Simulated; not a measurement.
# B2Sr2P4K4, a composed functional: a self-consistent calculation at fixed positions

Program: an electronic-structure code (development build), plane waves with its own PAW datasets. The cell is a known structure type with other elements put in, at an estimated volume, with no exact symmetry. It was generated, and needn't be a real material.

## Input

Lengths are in Å, energies in eV and positions fractional. Keys for the starting density, mixing and convergence are left out.

```yaml
crystal:
  lattice:
    - [0.0707156, -0.01615197, 6.38741858]
    - [6.58960873, 0.05936017, 0.07305697]
    - [3.32447891, 7.23148511, -3.17546267]
  atoms:
    - { symbol: B, position: [0.742736, 0.506703, 0.971079] }
    - { symbol: B, position: [0.293612, 0.489082, 0.014124] }
    - { symbol: Sr, position: [0.22967, 0.014823, 0.006281] }
    - { symbol: Sr, position: [0.751536, 0.976789, 0.993009] }
    - { symbol: P, position: [0.582215, 0.603926, 0.192218] }
    - { symbol: P, position: [0.4452, 0.404682, 0.824392] }
    - { symbol: P, position: [0.923619, 0.769588, 0.821686] }
    - { symbol: P, position: [0.0886, 0.205493, 0.188471] }
    - { symbol: K, position: [0.811742, 0.447111, 0.627757] }
    - { symbol: K, position: [0.177139, 0.581695, 0.35181] }
    - { symbol: K, position: [0.655843, 0.057565, 0.357811] }
    - { symbol: K, position: [0.310305, 0.946107, 0.631814] }
kpoints:
  mp_grid: { grid: [3, 3, 3], shift: [0.5, 0.0, 0.5] }
magnetization:
  spin_polarized: false
scf:
  occupations: { method: gaussian, width: 0.0113 }
  lower_state_search: "off"
hamiltonian:
  pseudopotentials: { kind: paw }
  xc: { exchange: slater, correlation: lda }
basis:
  ecutwfc: 420
```

## Result

- Free energy: -16076.6500 eV per cell, -1339.7208 eV per atom (its zero depends on the PAW datasets)
- Energy extrapolated to zero smearing: -16076.6497 eV per cell
- Valence electrons: 82
- k-points at the start of the run: 14
- Spin: not polarised

Electrons near each atom are the smooth valence density's integral over a sphere (radii in Å: B 1.15, Sr 1.40, P 1.39, K 1.40). The spheres may overlap, only waves up to 11 Å⁻¹ are summed, and the values aren't ionic charges.

| Atom | Electrons |
|---|---|
| B 1 | 2.29 |
| B 2 | 2.22 |
| Sr 3 | 8.25 |
| Sr 4 | 8.25 |
| P 5 | 4.37 |
| P 6 | 4.44 |
| P 7 | 4.38 |
| P 8 | 4.34 |
| K 9 | 7.87 |
| K 10 | 7.87 |
| K 11 | 7.86 |
| K 12 | 7.86 |

Long-wave Fourier components of the smooth valence density, as its integral over the cell times exp(-iG·r), in electrons:

| h k l | d, Å | Re | Im |
|---|---|---|---|
| 0 0 1 | 7.193 | 8.66 | -1.10 |
| 0 1 1 | 6.031 | 6.26 | -0.90 |
| 0 1 0 | 5.949 | 6.31 | 1.73 |
| 1 0 -1 | 5.848 | 3.02 | -0.31 |
| 1 0 0 | 5.825 | -0.77 | 0.01 |
| 1 1 0 | 4.637 | -0.81 | -0.77 |
| 1 -1 -1 | 4.535 | 1.43 | 0.27 |
| 1 1 1 | 3.913 | 9.98 | 1.77 |
| 0 1 2 | 3.911 | 8.51 | -0.82 |
| 1 1 -1 | 3.882 | -7.62 | 0.55 |
| 1 -1 -2 | 3.865 | 11.7 | 0.71 |
| 1 0 -2 | 3.845 | 2.48 | 1.59 |
| 0 1 -1 | 3.844 | 8.39 | 0.57 |
| 1 0 1 | 3.825 | -1.09 | 0.61 |

This state isn't known to be the ground state.
